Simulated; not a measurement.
# SiZnPt, RPBE: a self-consistent calculation at fixed positions

Program: an electronic-structure code (development build), plane waves with its own PAW datasets. The cell is a known structure type with other elements put in, then strained and with its atoms displaced. It was generated, and needn't be a real material.

## Input

Lengths are in Å, energies in eV and positions fractional. Keys for the starting density, mixing and convergence are left out.

```yaml
crystal:
  lattice:
    - [-0.003549, 2.848686, 2.860385]
    - [2.852398, 0.005185, 2.851651]
    - [2.861005, 2.848559, -0.003422]
  atoms:
    - { symbol: Si, position: [0.558708, 0.440677, 0.488764] }
    - { symbol: Zn, position: [0.993978, 0.018592, 0.983719] }
    - { symbol: Pt, position: [0.214757, 0.276242, 0.254975] }
kpoints:
  mp_grid: { grid: [5, 6, 5], shift: [0.0, 0.0, 0.0] }
magnetization:
  spin_polarized: false
scf:
  occupations: { method: gaussian, width: 0.0329 }
  lower_state_search: "off"
hamiltonian:
  pseudopotentials: { kind: paw }
  xc: rpbe
basis:
  ecutwfc: 420
```

## Result

- Free energy: -16500.6023 eV per cell, -5500.2008 eV per atom (its zero depends on the PAW datasets)
- Energy extrapolated to zero smearing: -16500.6022 eV per cell
- Valence electrons: 34
- k-points at the start of the run: 76
- Spin: not polarised

Electrons near each atom are the smooth valence density's integral over a sphere (radii in Å: Si 1.40, Zn 1.40, Pt 1.40). The spheres may overlap, only waves up to 11 Å⁻¹ are summed, and the values aren't ionic charges.

| Atom | Electrons |
|---|---|
| Si 1 | 3.80 |
| Zn 2 | 11.76 |
| Pt 3 | 17.53 |

Long-wave Fourier components of the smooth valence density, as its integral over the cell times exp(-iG·r), in electrons:

| h k l | d, Å | Re | Im |
|---|---|---|---|
| 1 0 0 | 3.300 | 10.3 | -10.7 |
| 0 0 1 | 3.300 | 7.09 | -11.0 |
| 1 1 1 | 3.295 | 7.23 | 11.9 |
| 0 1 0 | 3.287 | 5.59 | -13.1 |
| 0 1 1 | 2.858 | -1.18 | 2.33 |
| 1 1 0 | 2.858 | -1.30 | -1.26 |
| 1 0 1 | 2.846 | -1.22 | -1.10 |
| 1 0 -1 | 2.025 | 12.6 | 1.20 |
| 1 1 2 | 2.019 | 12.8 | 0.77 |
| 2 1 1 | 2.018 | 12.6 | 1.96 |
| 1 2 1 | 2.017 | 12.8 | -1.44 |
| 1 -1 0 | 2.015 | 12.2 | 3.36 |
| 0 1 -1 | 2.015 | 12.7 | -2.21 |
| 0 1 2 | 1.726 | 6.85 | 5.10 |

This state isn't known to be the ground state.
